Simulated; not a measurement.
# Ti2Ge2GdDy, PBE: a self-consistent calculation at fixed positions

Program: an electronic-structure code (development build), plane waves with its own PAW datasets. The cell is a crystal's, with a point defect. It was generated, and needn't be a real material.

## Input

Lengths are in Å, energies in eV and positions fractional. Keys for the starting density, mixing and convergence are left out.

```yaml
crystal:
  lattice:
    - [4.077952, 0.008577, 0.018728]
    - [0.008577, 4.198991, -0.01674]
    - [0.035556, -0.031781, 7.694295]
  atoms:
    - { symbol: Ti, position: [0.732546, 0.239836, 0.010542] }
    - { symbol: Ti, position: [0.245586, 0.721014, 0.011327] }
    - { symbol: Ge, position: [0.279159, 0.227674, 0.23647] }
    - { symbol: Ge, position: [0.747146, 0.762028, 0.774583] }
    - { symbol: Gd, position: [0.234709, 0.242489, 0.658032] }
    - { symbol: Dy, position: [0.775402, 0.779245, 0.352552] }
kpoints:
  mp_grid: { grid: [5, 4, 3], shift: [0.0, 0.0, 0.0] }
magnetization:
  spin_polarized: false
scf:
  occupations: { method: fermi_dirac }
  lower_state_search: "off"
hamiltonian:
  pseudopotentials: { kind: paw }
  xc: pbe
basis:
  ecutwfc: 420
```

## Result

- Free energy: -33519.9570 eV per cell, -5586.6595 eV per atom (its zero depends on the PAW datasets)
- Energy extrapolated to zero smearing: -33519.0991 eV per cell
- Valence electrons: 90
- k-points at the start of the run: 31
- Spin: not polarised

Electrons near each atom are the smooth valence density's integral over a sphere (radii in Å: Ti 1.40, Ge 1.40, Gd 1.40, Dy 1.40). The spheres may overlap, only waves up to 11 Å⁻¹ are summed, and the values aren't ionic charges.

| Atom | Electrons |
|---|---|
| Ti 1 | 10.88 |
| Ti 2 | 10.84 |
| Ge 3 | 13.17 |
| Ge 4 | 13.11 |
| Gd 5 | 15.86 |
| Dy 6 | 17.89 |

Long-wave Fourier components of the smooth valence density, as its integral over the cell times exp(-iG·r), in electrons:

| h k l | d, Å | Re | Im |
|---|---|---|---|
| 0 0 1 | 7.694 | 5.19 | -2.63 |
| 0 1 0 | 4.199 | 4.86 | 1.82 |
| 1 0 0 | 4.078 | 0.65 | 2.13 |
| 0 0 2 | 3.847 | -13.6 | 1.73 |
| 0 1 -1 | 3.698 | -2.95 | 1.07 |
| 0 1 1 | 3.673 | -2.36 | -3.45 |
| 1 0 1 | 3.617 | -2.64 | -0.17 |
| 1 0 -1 | 3.589 | -3.09 | -2.13 |
| 1 1 0 | 2.932 | -27.2 | 6.41 |
| 1 -1 0 | 2.919 | 27.2 | -0.60 |
| 0 1 -2 | 2.848 | 21.4 | -1.00 |
| 0 1 2 | 2.825 | -28.4 | 2.68 |
| 1 0 2 | 2.811 | -24.5 | 2.10 |
| 1 0 -2 | 2.785 | 25.0 | -0.53 |

This state isn't known to be the ground state.
